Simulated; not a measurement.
# Li2Co2F8, r2SCAN: a self-consistent calculation at fixed positions

Program: an electronic-structure code (development build), plane waves with its own PAW datasets. The cell is strained, with displaced atoms. It was generated, and needn't be a real material.

## Input

Lengths are in Å, energies in eV and positions fractional. Keys for the starting density, mixing and convergence are left out.

```yaml
crystal:
  lattice:
    - [5.513659, 0.031137, 0.098406]
    - [0.026645, 4.78312, 0.029069]
    - [-2.217356, 0.018549, 4.953879]
  atoms:
    - { symbol: Li, position: [0.49262, 0.510726, 0.948637] }
    - { symbol: Li, position: [0.490582, 0.036412, 0.492335] }
    - { symbol: Co, position: [0.966638, 0.973571, 0.964481] }
    - { symbol: Co, position: [0.984077, 0.539829, 0.509406] }
    - { symbol: F, position: [0.832443, 0.817345, 0.690181] }
    - { symbol: F, position: [0.113929, 0.275249, 0.857572] }
    - { symbol: F, position: [0.152036, 0.152184, 0.308231] }
    - { symbol: F, position: [0.865291, 0.714273, 0.157974] }
    - { symbol: F, position: [0.332927, 0.675887, 0.628356] }
    - { symbol: F, position: [0.690235, 0.200927, 0.887802] }
    - { symbol: F, position: [0.659641, 0.348378, 0.374511] }
    - { symbol: F, position: [0.345562, 0.805108, 0.103936] }
kpoints:
  mp_grid: { grid: [4, 4, 4], shift: [0.0, 0.0, 0.0] }
magnetization:
  spin_polarized: false
scf:
  occupations: { method: fermi_dirac }
  lower_state_search: "off"
hamiltonian:
  pseudopotentials: { kind: paw }
  xc: r2scan
basis:
  ecutwfc: 500
```

## Result

- Free energy: -17154.4060 eV per cell, -1429.5338 eV per atom (its zero depends on the PAW datasets)
- Energy extrapolated to zero smearing: -17154.3812 eV per cell
- Valence electrons: 96
- k-points at the start of the run: 36
- Spin: not polarised

Electrons near each atom are the smooth valence density's integral over a sphere (radii in Å: Li 1.40, Co 1.39, F 0.96). The spheres may overlap, only waves up to 11 Å⁻¹ are summed, and the values aren't ionic charges.

| Atom | Electrons |
|---|---|
| Li 1 | 3.66 |
| Li 2 | 3.43 |
| Co 3 | 18.73 |
| Co 4 | 16.60 |
| F 5 | 6.92 |
| F 6 | 6.69 |
| F 7 | 6.70 |
| F 8 | 6.75 |
| F 9 | 6.73 |
| F 10 | 6.76 |
| F 11 | 6.70 |
| F 12 | 6.68 |

Long-wave Fourier components of the smooth valence density, as the integral over the cell of the density times exp(-iG·r), in electrons:

| h k l | d, Å | Re | Im |
|---|---|---|---|
| 1 0 0 | 5.072 | 27.6 | 5.60 |
| 0 0 1 | 4.992 | 3.49 | 4.53 |
| 0 1 0 | 4.783 | 1.60 | 6.51 |
| 1 0 -1 | 4.564 | 5.02 | -2.16 |
| 1 1 0 | 3.506 | 4.18 | 3.56 |
| 0 1 1 | 3.475 | 24.2 | -0.11 |
| 1 -1 0 | 3.454 | 1.85 | -4.03 |
| 0 1 -1 | 3.433 | 26.3 | -2.65 |
| 1 1 -1 | 3.306 | 32.9 | -1.73 |
| 1 -1 -1 | 3.298 | 35.8 | 6.55 |
| 1 0 1 | 3.015 | -0.35 | 4.83 |
| 2 0 -1 | 2.736 | 2.56 | 1.25 |
| 1 0 -2 | 2.698 | 17.3 | -1.90 |
| 1 1 1 | 2.570 | 10.8 | 3.74 |

This state isn't known to be the ground state. Spin polarisation was switched off, and a magnetic state may lie much lower.
